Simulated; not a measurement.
# Sn4Ru4Ce4, a composed functional: a self-consistent calculation at fixed positions

Program: an electronic-structure code (development build), plane waves with its own PAW datasets. The cell is a slab in vacuum. It was generated, and needn't be a real material.

## Input

Lengths are in Å, energies in eV and positions fractional. Keys for the starting density, mixing and convergence are left out.

```yaml
crystal:
  lattice:
    - [8.008894, 0.0, 0.0]
    - [-0.318074, 8.581966, 0.0]
    - [0.0, 0.0, 20.26604608]
  atoms:
    - { symbol: Sn, position: [0.409742, 0.483901, 0.52393254] }
    - { symbol: Sn, position: [0.89538, 0.256087, 0.44472058] }
    - { symbol: Sn, position: [0.097076, 0.826783, 0.41966057] }
    - { symbol: Sn, position: [0.581269, 0.895513, 0.54204827] }
    - { symbol: Ru, position: [0.075164, 0.395503, 0.53821555] }
    - { symbol: Ru, position: [0.59584, 0.329504, 0.41942074] }
    - { symbol: Ru, position: [0.405264, 0.759881, 0.43895343] }
    - { symbol: Ru, position: [0.893577, 0.974623, 0.52317074] }
    - { symbol: Ce, position: [0.663263, 0.259004, 0.58057926] }
    - { symbol: Ce, position: [0.180225, 0.760261, 0.580498] }
    - { symbol: Ce, position: [0.786553, 0.60983, 0.48318047] }
    - { symbol: Ce, position: [0.308666, 0.124128, 0.48130699] }
kpoints:
  mp_grid: { grid: [3, 2, 1], shift: [0.0, 0.0, 0.0] }
magnetization:
  spin_polarized: false
scf:
  occupations: { method: fermi_dirac, width: 0.0727 }
  lower_state_search: "off"
hamiltonian:
  pseudopotentials: { kind: paw }
  xc: { exchange: { b88: 0.17, slater: 0.83 }, correlation: lda }
efield:
  axis: 3
  dipole_correction: true
basis:
  ecutwfc: 420
```

## Result

- Free energy: -72590.1998 eV per cell, -6049.1833 eV per atom (its zero depends on the PAW datasets)
- Energy extrapolated to zero smearing: -72589.8324 eV per cell
- Valence electrons: 168
- k-points at the start of the run: 4
- Spin: not polarised

Electrons near each atom are the smooth valence density's integral over a sphere (radii in Å: Sn 1.40, Ru 1.40, Ce 1.40). The spheres may overlap, only waves up to 11 Å⁻¹ are summed, and the values aren't ionic charges.

| Atom | Electrons |
|---|---|
| Sn 1 | 12.35 |
| Sn 2 | 12.36 |
| Sn 3 | 12.27 |
| Sn 4 | 12.38 |
| Ru 5 | 14.88 |
| Ru 6 | 14.91 |
| Ru 7 | 14.88 |
| Ru 8 | 14.88 |
| Ce 9 | 9.31 |
| Ce 10 | 9.27 |
| Ce 11 | 9.29 |
| Ce 12 | 9.28 |

Long-wave Fourier components of the smooth valence density, as its integral over the cell times exp(-iG·r), in electrons:

| h k l | d, Å | Re | Im |
|---|---|---|---|
| 0 0 1 | 20.266 | -155 | -4.60 |
| 0 0 2 | 10.133 | 122 | 7.52 |
| 0 1 0 | 8.582 | -0.95 | -0.54 |
| 1 0 0 | 8.003 | -3.20 | 2.36 |
| 0 1 1 | 7.903 | 1.10 | 1.14 |
| 0 1 -1 | 7.903 | 0.67 | 0.15 |
| 1 0 1 | 7.444 | 2.45 | -0.28 |
| 1 0 -1 | 7.444 | 2.64 | -4.42 |
| 0 0 3 | 6.755 | -77.0 | -7.47 |
| 0 1 2 | 6.549 | -1.04 | -1.74 |
| 0 1 -2 | 6.549 | -0.34 | -0.07 |
| 1 0 2 | 6.281 | -0.57 | -1.47 |
| 1 0 -2 | 6.281 | -0.95 | 6.08 |
| 1 -1 0 | 5.964 | -14.6 | 4.80 |

This state isn't known to be the ground state.
